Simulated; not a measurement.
# Ag4P2, HSE06: a self-consistent calculation at fixed positions

Program: an electronic-structure code (development build), plane waves with its own PAW datasets. The cell is a known structure type with other elements put in, at an estimated volume. It was generated, and needn't be a real material.

## Input

Lengths are in Å, energies in eV and positions fractional. Keys for the starting density, mixing and convergence are left out.

```yaml
crystal:
  lattice:
    - [1.693306, 2.932886, 0.0]
    - [-1.693306, 2.932886, 0.0]
    - [0.0, -1.955257, 12.14916]
  atoms:
    - { symbol: Ag, position: [0.29, 0.29, 0.87] }
    - { symbol: Ag, position: [0.71, 0.71, 0.13] }
    - { symbol: Ag, position: [0.123, 0.123, 0.369] }
    - { symbol: Ag, position: [0.877, 0.877, 0.631] }
    - { symbol: P, position: [0.417, 0.417, 0.251] }
    - { symbol: P, position: [0.583, 0.583, 0.749] }
kpoints:
  mp_grid: { grid: [4, 4, 1], shift: [0, 0, 0] }
magnetization:
  spin_polarized: false
scf:
  occupations: { method: cold, width: 0.2478 }
hamiltonian:
  pseudopotentials: { kind: paw }
  xc: hse06
basis:
  ecutwfc: 420
```

## Result

The hybrid ran on the mesh above. Its free energy and density were then corrected to a 6×6×2 mesh, by adding the change that a PBE run showed between the two meshes.

- Free energy: -31883.6406 eV per cell, -5313.9401 eV per atom (its zero depends on the PAW datasets)
- Valence electrons: 86
- k-points at the start of the run: 7
- Spin: not polarised

Electrons near each atom are the smooth valence density's integral over a sphere (radii in Å: Ag 1.40, P 1.39). The spheres may overlap, only waves up to 11 Å⁻¹ are summed, and the values aren't ionic charges.

| Atom | Electrons |
|---|---|
| Ag 1 | 18.16 |
| Ag 2 | 18.16 |
| Ag 3 | 18.19 |
| Ag 4 | 18.19 |
| P 5 | 4.80 |
| P 6 | 4.80 |

Long-wave Fourier components of the smooth valence density, as its integral over the cell times exp(-iG·r), in electrons:

| h k l | d, Å | Re | Im |
|---|---|---|---|
| 0 0 1 | 12.149 | 0.11 | 0.00 |
| 0 0 2 | 6.075 | -12.5 | 0.00 |
| 0 0 3 | 4.050 | 0.46 | 0.00 |
| 0 0 4 | 3.037 | -46.9 | 0.00 |
| 1 0 0 | 2.923 | 8.72 | 0.00 |
| 1 1 -1 | 2.923 | 8.68 | 0.00 |
| 0 1 0 | 2.923 | 8.72 | 0.00 |
| 1 0 -1 | 2.896 | -19.3 | 0.00 |
| 1 1 0 | 2.896 | -19.3 | 0.00 |
| 0 1 -1 | 2.896 | -19.3 | 0.00 |
| 1 0 1 | 2.792 | -12.4 | 0.00 |
| 1 1 -2 | 2.792 | -12.4 | 0.00 |
| 0 1 1 | 2.792 | -12.4 | 0.00 |
| 1 0 -2 | 2.721 | -37.5 | 0.00 |

This state isn't known to be the ground state.
